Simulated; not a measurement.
# LaBe2Si2, a composed functional: a self-consistent calculation at fixed positions

Program: an electronic-structure code (development build), plane waves with its own PAW datasets. The cell is a known structure type with other elements put in, at an estimated volume. It was generated, and needn't be a real material.

## Input

Lengths are in Å, energies in eV and positions fractional. Keys for the starting density, mixing and convergence are left out.

```yaml
crystal:
  lattice:
    - [0.0, 4.060031, 0.0]
    - [4.060031, 0.0, 0.0]
    - [2.030015, 2.030015, -4.681444]
  atoms:
    - { symbol: La, position: [0.0, 0.0, 0.0] }
    - { symbol: Be, position: [0.75, 0.25, 0.5] }
    - { symbol: Be, position: [0.25, 0.75, 0.5] }
    - { symbol: Si, position: [0.375, 0.375, 0.25] }
    - { symbol: Si, position: [0.625, 0.625, 0.75] }
kpoints:
  mp_grid: { grid: [3, 3, 3], shift: [0, 0, 0] }
magnetization:
  spin_polarized: false
scf:
  occupations: { method: fermi_dirac }
hamiltonian:
  pseudopotentials: { kind: paw }
  xc: { exchange: pbe, correlation: pbe, exx: { coeff: 0.095 } }
basis:
  ecutwfc: 420
```

## Result

The hybrid ran on the mesh above. Its free energy and density were then corrected to a 5×5×4 mesh, by adding the change that a PBE run showed between the two meshes.

- Free energy: -7710.8394 eV per cell, -1542.1679 eV per atom (its zero depends on the PAW datasets)
- Valence electrons: 23
- k-points at the start of the run: 6
- Spin: not polarised

Electrons near each atom are the smooth valence density's integral over a sphere (radii in Å: La 1.40, Be 1.31, Si 1.40). The spheres may overlap, only waves up to 11 Å⁻¹ are summed, and the values aren't ionic charges.

| Atom | Electrons |
|---|---|
| La 1 | 8.33 |
| Be 2 | 2.02 |
| Be 3 | 2.02 |
| Si 4 | 3.64 |
| Si 5 | 3.64 |

Long-wave Fourier components of the smooth valence density, as its integral over the cell times exp(-iG·r), in electrons:

| h k l | d, Å | Re | Im |
|---|---|---|---|
| 0 0 1 | 4.681 | 4.55 | 0.00 |
| 0 1 0 | 3.725 | 2.97 | 0.00 |
| 0 1 1 | 3.725 | 2.97 | 0.00 |
| 1 0 1 | 3.725 | 2.97 | 0.00 |
| 1 0 0 | 3.725 | 2.97 | 0.00 |
| 1 1 1 | 2.871 | 4.47 | 0.00 |
| 1 -1 0 | 2.871 | 4.48 | 0.00 |
| 0 1 2 | 2.474 | 3.45 | 0.00 |
| 0 1 -1 | 2.474 | 3.45 | 0.00 |
| 1 0 2 | 2.474 | 3.45 | 0.00 |
| 1 0 -1 | 2.474 | 3.45 | 0.00 |
| 1 1 0 | 2.447 | 3.14 | 0.00 |
| 1 1 2 | 2.447 | 3.14 | 0.00 |
| 1 -1 1 | 2.447 | 3.14 | 0.00 |

This state isn't known to be the ground state.
